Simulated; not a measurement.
# H5Nb4SnGaCa, r2SCAN: a self-consistent calculation at fixed positions

Program: an electronic-structure code (development build), plane waves with its own PAW datasets. The cell is a stack of two films. It was generated, and needn't be a real material.

## Input

Lengths are in Å, energies in eV and positions fractional. Keys for the starting density, mixing and convergence are left out.

```yaml
crystal:
  lattice:
    - [4.706489, 0.000259, -5.6e-05]
    - [-0.00029, -5.271675, 0.000467]
    - [-9.0e-05, -0.00067, 7.569501]
  atoms:
    - { symbol: H, position: [0.01734, 0.778362, 0.326995] }
    - { symbol: H, position: [0.968927, 0.393847, 0.107745] }
    - { symbol: H, position: [0.480236, 0.276694, 0.114444] }
    - { symbol: H, position: [0.504297, 0.891899, 0.321681] }
    - { symbol: Nb, position: [0.186883, 0.169483, 0.3233] }
    - { symbol: Nb, position: [0.781023, 0.998447, 0.103718] }
    - { symbol: Nb, position: [0.278206, 0.66728, 0.104763] }
    - { symbol: Nb, position: [0.685634, 0.517917, 0.335344] }
    - { symbol: H, position: [0.689104, 0.2153, 0.70952] }
    - { symbol: Sn, position: [0.179227, 0.692844, 0.560424] }
    - { symbol: Ga, position: [0.672562, 0.866279, 0.710892] }
    - { symbol: Ca, position: [0.181999, 0.238947, 0.86755] }
kpoints:
  mp_grid: { grid: [4, 4, 3], shift: [0.5, 0.0, 0.0] }
magnetization:
  spin_polarized: false
scf:
  occupations: { method: fermi_dirac }
  lower_state_search: "off"
hamiltonian:
  pseudopotentials: { kind: paw }
  xc: r2scan
basis:
  ecutwfc: 500
```

## Result

- Free energy: -29980.7931 eV per cell, -2498.3994 eV per atom (its zero depends on the PAW datasets)
- Energy extrapolated to zero smearing: -29980.6865 eV per cell
- Valence electrons: 94
- k-points at the start of the run: 24
- Spin: not polarised

Electrons near each atom are the smooth valence density's integral over a sphere (radii in Å: H 0.66, Nb 1.40, Sn 1.40, Ga 1.40, Ca 1.40). The spheres may overlap, only waves up to 11 Å⁻¹ are summed, and the values aren't ionic charges.

| Atom | Electrons |
|---|---|
| H 1 | 0.67 |
| H 2 | 0.66 |
| H 3 | 0.66 |
| H 4 | 0.64 |
| Nb 5 | 11.25 |
| Nb 6 | 11.34 |
| Nb 7 | 11.33 |
| Nb 8 | 11.25 |
| H 9 | 0.60 |
| Sn 10 | 12.34 |
| Ga 11 | 11.91 |
| Ca 12 | 8.53 |

Long-wave Fourier components of the smooth valence density, as its integral over the cell times exp(-iG·r), in electrons:

| h k l | d, Å | Re | Im |
|---|---|---|---|
| 0 0 1 | 7.569 | -1.03 | -13.4 |
| 0 1 0 | 5.272 | 4.23 | 11.7 |
| 1 0 0 | 4.707 | 2.45 | -6.25 |
| 0 1 1 | 4.326 | 1.17 | -0.71 |
| 0 1 -1 | 4.326 | 13.9 | -14.6 |
| 1 0 -1 | 3.997 | 1.68 | 2.76 |
| 1 0 1 | 3.997 | -2.49 | -0.06 |
| 0 0 2 | 3.785 | -8.91 | -7.95 |
| 1 -1 0 | 3.511 | 5.77 | 15.0 |
| 1 1 0 | 3.511 | -2.55 | 3.53 |
| 1 -1 -1 | 3.185 | 11.8 | 15.5 |
| 1 1 1 | 3.185 | -7.56 | -6.95 |
| 1 -1 1 | 3.185 | -6.05 | 9.46 |
| 1 1 -1 | 3.185 | 7.89 | 17.1 |

This state isn't known to be the ground state.
